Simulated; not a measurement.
# Mo2O12Cr2Sr4, PBE +U: a self-consistent calculation at fixed positions

Program: an electronic-structure code (development build), plane waves with its own PAW datasets. The cell is a known structure type with other elements put in, at an estimated volume. It was generated, and needn't be a real material.

## Input

Lengths are in Å, energies in eV and positions fractional. Keys for the starting density, mixing and convergence are left out.

```yaml
crystal:
  lattice:
    - [0.0, 3.95337669, 3.95337669]
    - [7.90675338, 0.0, 7.90675338]
    - [3.95337669, 3.95337669, 0.0]
  atoms:
    - { symbol: Mo, position: [0.0, 0.0, 0.0] }
    - { symbol: Mo, position: [0.0, 0.5, 0.0] }
    - { symbol: O, position: [0.75, 0.125, 0.25] }
    - { symbol: O, position: [0.75, 0.625, 0.25] }
    - { symbol: O, position: [0.25, 0.375, 0.25] }
    - { symbol: O, position: [0.25, 0.875, 0.25] }
    - { symbol: O, position: [0.25, 0.375, 0.75] }
    - { symbol: O, position: [0.25, 0.875, 0.75] }
    - { symbol: O, position: [0.75, 0.125, 0.75] }
    - { symbol: O, position: [0.75, 0.625, 0.75] }
    - { symbol: O, position: [0.25, 0.125, 0.75] }
    - { symbol: O, position: [0.25, 0.625, 0.75] }
    - { symbol: O, position: [0.75, 0.375, 0.25] }
    - { symbol: O, position: [0.75, 0.875, 0.25] }
    - { symbol: Cr, position: [0.5, 0.25, 0.5] }
    - { symbol: Cr, position: [0.5, 0.75, 0.5] }
    - { symbol: Sr, position: [0.25, 0.125, 0.25] }
    - { symbol: Sr, position: [0.25, 0.625, 0.25] }
    - { symbol: Sr, position: [0.75, 0.375, 0.75] }
    - { symbol: Sr, position: [0.75, 0.875, 0.75] }
kpoints:
  mp_grid: { grid: [4, 2, 4], shift: [0.0, 0.0, 0.0] }
magnetization:
  spin_polarized: true
scf:
  occupations: { method: fermi_dirac }
hamiltonian:
  pseudopotentials: { kind: paw }
  xc: pbe
  hubbard:
    projectors: all-electron-ortho-atomic
    sites:
      - { species: Cr, l: d, u_eff: 6.49 }
      - { species: Mo, l: d, u_eff: 1.26 }
basis:
  ecutwfc: 420
```

## Result

- Free energy: -37662.4863 eV per cell, -1883.1243 eV per atom (its zero depends on the PAW datasets)
- Energy extrapolated to zero smearing: -37662.3983 eV per cell
- Valence electrons: 168
- k-points at the start of the run: 20 (the crystal's symmetry wasn't imposed)
- Spin: collinear
- Total spin moment of the cell: about 3.9 μB

Electrons near each atom are the smooth valence density's integral over a sphere (radii in Å: Mo 1.40, O 0.95, Cr 1.40, Sr 1.40). The spheres may overlap, only waves up to 11 Å⁻¹ are summed, and the values aren't ionic charges. The spin moments are the program's own, from other spheres that don't overlap.

| Atom | Electrons | Spin moment, μB |
|---|---|---|
| Mo 1 | 13.36 | -0.53 |
| Mo 2 | 13.36 | -0.53 |
| O 3 | 5.74 | -0.01 |
| O 4 | 5.74 | -0.01 |
| O 5 | 5.74 | -0.01 |
| O 6 | 5.74 | -0.01 |
| O 7 | 5.74 | -0.01 |
| O 8 | 5.74 | -0.01 |
| O 9 | 5.74 | -0.01 |
| O 10 | 5.74 | -0.01 |
| O 11 | 5.74 | -0.01 |
| O 12 | 5.74 | -0.01 |
| O 13 | 5.74 | -0.01 |
| O 14 | 5.74 | -0.01 |
| Cr 15 | 14.05 | 2.41 |
| Cr 16 | 14.05 | 2.41 |
| Sr 17 | 8.03 | 0.00 |
| Sr 18 | 8.03 | 0.00 |
| Sr 19 | 8.03 | 0.00 |
| Sr 20 | 8.03 | 0.00 |

Long-wave Fourier components of the smooth valence density, as its integral over the cell times exp(-iG·r), in electrons:

| h k l | d, Å | Re | Im |
|---|---|---|---|
| 0 0 1 | 4.565 | -2.00 | 0.00 |
| 0 2 0 | 4.565 | -2.00 | 0.00 |
| 1 0 0 | 4.565 | -2.00 | 0.00 |
| 1 2 1 | 4.565 | -2.00 | 0.00 |
| 0 2 1 | 3.953 | 36.5 | 0.00 |
| 1 0 1 | 3.953 | 36.5 | 0.00 |
| 1 2 0 | 3.953 | 36.5 | 0.00 |
| 0 2 -1 | 2.796 | 31.2 | 0.00 |
| 1 0 -1 | 2.796 | 31.2 | 0.00 |
| 1 2 2 | 2.796 | 31.2 | 0.00 |
| 1 4 1 | 2.796 | 31.2 | 0.00 |
| 1 -2 0 | 2.796 | 31.2 | 0.00 |
| 2 2 1 | 2.796 | 31.2 | 0.00 |
| 0 2 2 | 2.384 | -4.13 | 0.00 |

This state isn't known to be the ground state.
